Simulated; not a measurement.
# Zn2F4, a composed functional +U: a self-consistent calculation at fixed positions

Program: an electronic-structure code (development build), plane waves with its own PAW datasets. The cell matches entry 2103615 of the Crystallography Open Database, at 1.037 times its volume per atom.

## Input

Lengths are in Å, energies in eV and positions fractional. Keys for the starting density, mixing and convergence are left out.

```yaml
crystal:
  lattice:
    - [4.760671, 0.0, 0.0]
    - [0.0, 4.760671, 0.0]
    - [0.0, 0.0, 3.171486]
  atoms:
    - { symbol: Zn, position: [0.0, 0.0, 0.0] }
    - { symbol: Zn, position: [0.5, 0.5, 0.5] }
    - { symbol: F, position: [0.3035, 0.3035, 0.0] }
    - { symbol: F, position: [0.1965, 0.8035, 0.5] }
    - { symbol: F, position: [0.6965, 0.6965, 0.0] }
    - { symbol: F, position: [0.8035, 0.1965, 0.5] }
kpoints:
  mp_grid: { grid: [4, 4, 6], shift: [0.5, 0.5, 0.0] }
magnetization:
  spin_polarized: false
scf:
  occupations: { method: fermi_dirac }
  lower_state_search: "off"
hamiltonian:
  pseudopotentials: { kind: paw }
  xc: { exchange: pbe, correlation: lyp }
  hubbard:
    projectors: all-electron-ortho-atomic
    sites: [{ species: Zn, l: d, u_eff: 9.16 }]
basis:
  ecutwfc: 420
```

## Result

- Free energy: -9879.1821 eV per cell, -1646.5304 eV per atom (its zero depends on the PAW datasets)
- Energy extrapolated to zero smearing: -9879.1821 eV per cell
- Valence electrons: 52
- k-points at the start of the run: 12
- Spin: not polarised

Electrons near each atom are the smooth valence density's integral over a sphere (radii in Å: Zn 1.40, F 0.96). The spheres may overlap, only waves up to 11 Å⁻¹ are summed, and the values aren't ionic charges.

| Atom | Electrons |
|---|---|
| Zn 1 | 11.47 |
| Zn 2 | 11.47 |
| F 3 | 6.73 |
| F 4 | 6.73 |
| F 5 | 6.73 |
| F 6 | 6.73 |

Eigenvalues of the Hubbard occupation matrices (for one spin):

- Zn 1 3d: 1.00 1.00 1.00 1.00 1.00
- Zn 2 3d: 1.00 1.00 1.00 1.00 1.00

Long-wave Fourier components of the smooth valence density, as its integral over the cell times exp(-iG·r), in electrons:

| h k l | d, Å | Re | Im |
|---|---|---|---|
| 1 1 0 | 3.366 | 20.1 | 0.00 |
| 1 -1 0 | 3.366 | 20.1 | 0.00 |
| 0 1 1 | 2.639 | 8.93 | 0.00 |
| 0 1 -1 | 2.639 | 8.93 | 0.00 |
| 1 0 1 | 2.639 | 8.93 | 0.00 |
| 1 0 -1 | 2.639 | 8.93 | 0.00 |
| 0 2 0 | 2.380 | 0.04 | 0.00 |
| 2 0 0 | 2.380 | 0.04 | 0.00 |
| 1 1 1 | 2.308 | -16.4 | 0.00 |
| 1 1 -1 | 2.308 | -16.4 | 0.00 |
| 1 -1 1 | 2.308 | 16.4 | 0.00 |
| 1 -1 -1 | 2.308 | 16.4 | 0.00 |
| 1 2 0 | 2.129 | 10.0 | 0.00 |
| 1 -2 0 | 2.129 | -10.0 | 0.00 |

This state isn't known to be the ground state.
